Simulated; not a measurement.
# Fe2P2, PBE +U: a self-consistent calculation at fixed positions

Program: an electronic-structure code (development build), plane waves with its own PAW datasets. The cell is a known structure type with other elements put in, at an estimated volume. It was generated, and needn't be a real material.

## Input

Lengths are in Å, energies in eV and positions fractional. Keys for the starting density, mixing and convergence are left out.

```yaml
crystal:
  lattice:
    - [4.9643214, 2.4821607, 2.4821607]
    - [2.4821607, 4.9643214, 2.4821607]
    - [2.4821607, 2.4821607, 4.9643214]
  symmetry: { detect: false, time_reversal: true }
  atoms:
    - { symbol: Fe, position: [0.0, 0.0, 0.0], spin: 5.0 }
    - { symbol: Fe, position: [0.5, 0.5, 0.5], spin: 5.0 }
    - { symbol: P, position: [0.25, 0.25, 0.25] }
    - { symbol: P, position: [0.75, 0.75, 0.75] }
kpoints:
  mp_grid: { grid: [6, 6, 6], shift: [0.5, 0.5, 0.5] }
magnetization:
  spin_polarized: true
scf:
  occupations: { method: fermi_dirac }
hamiltonian:
  pseudopotentials: { kind: paw }
  xc: pbe
  hubbard:
    projectors: all-electron-ortho-atomic
    sites: [{ species: Fe, l: d, u_eff: 3.7 }]
basis:
  ecutwfc: 420
```

## Result

- Free energy: -10467.9692 eV per cell, -2616.9923 eV per atom (its zero depends on the PAW datasets)
- Energy extrapolated to zero smearing: -10467.9462 eV per cell
- Valence electrons: 42
- k-points at the start of the run: 108
- Spin: collinear
- Total spin moment of the cell: about 6.1 μB

Electrons near each atom are the smooth valence density's integral over a sphere (radii in Å: Fe 1.40, P 1.39). The spheres may overlap, only waves up to 11 Å⁻¹ are summed, and the values aren't ionic charges. The spin moments are the program's own, from other spheres that don't overlap.

| Atom | Electrons | Spin moment, μB |
|---|---|---|
| Fe 1 | 15.48 | 3.09 |
| Fe 2 | 15.47 | 3.11 |
| P 3 | 4.63 | -0.15 |
| P 4 | 4.63 | -0.15 |

Long-wave Fourier components of the smooth valence density, as its integral over the cell times exp(-iG·r), in electrons:

| h k l | d, Å | Re | Im |
|---|---|---|---|
| 0 0 1 | 2.994 | -0.06 | 0.00 |
| 0 1 0 | 2.994 | 0.05 | 0.00 |
| 1 0 0 | 2.994 | -0.06 | 0.00 |
| 0 1 1 | 2.866 | 18.9 | 0.00 |
| 1 0 1 | 2.866 | 18.9 | 0.00 |
| 1 1 0 | 2.866 | 18.9 | 0.00 |
| 2 2 2 | 2.866 | 18.9 | 0.00 |
| 1 2 1 | 2.482 | 22.2 | 0.00 |
| 2 1 1 | 2.482 | 22.1 | 0.00 |
| 1 1 2 | 2.482 | 22.1 | 0.00 |
| 2 1 2 | 2.278 | 0.06 | 0.00 |
| 2 3 2 | 1.911 | 0.23 | 0.00 |
| 3 2 2 | 1.911 | -0.04 | 0.00 |
| 3 3 3 | 1.911 | 0.09 | 0.00 |

This state isn't known to be the ground state.
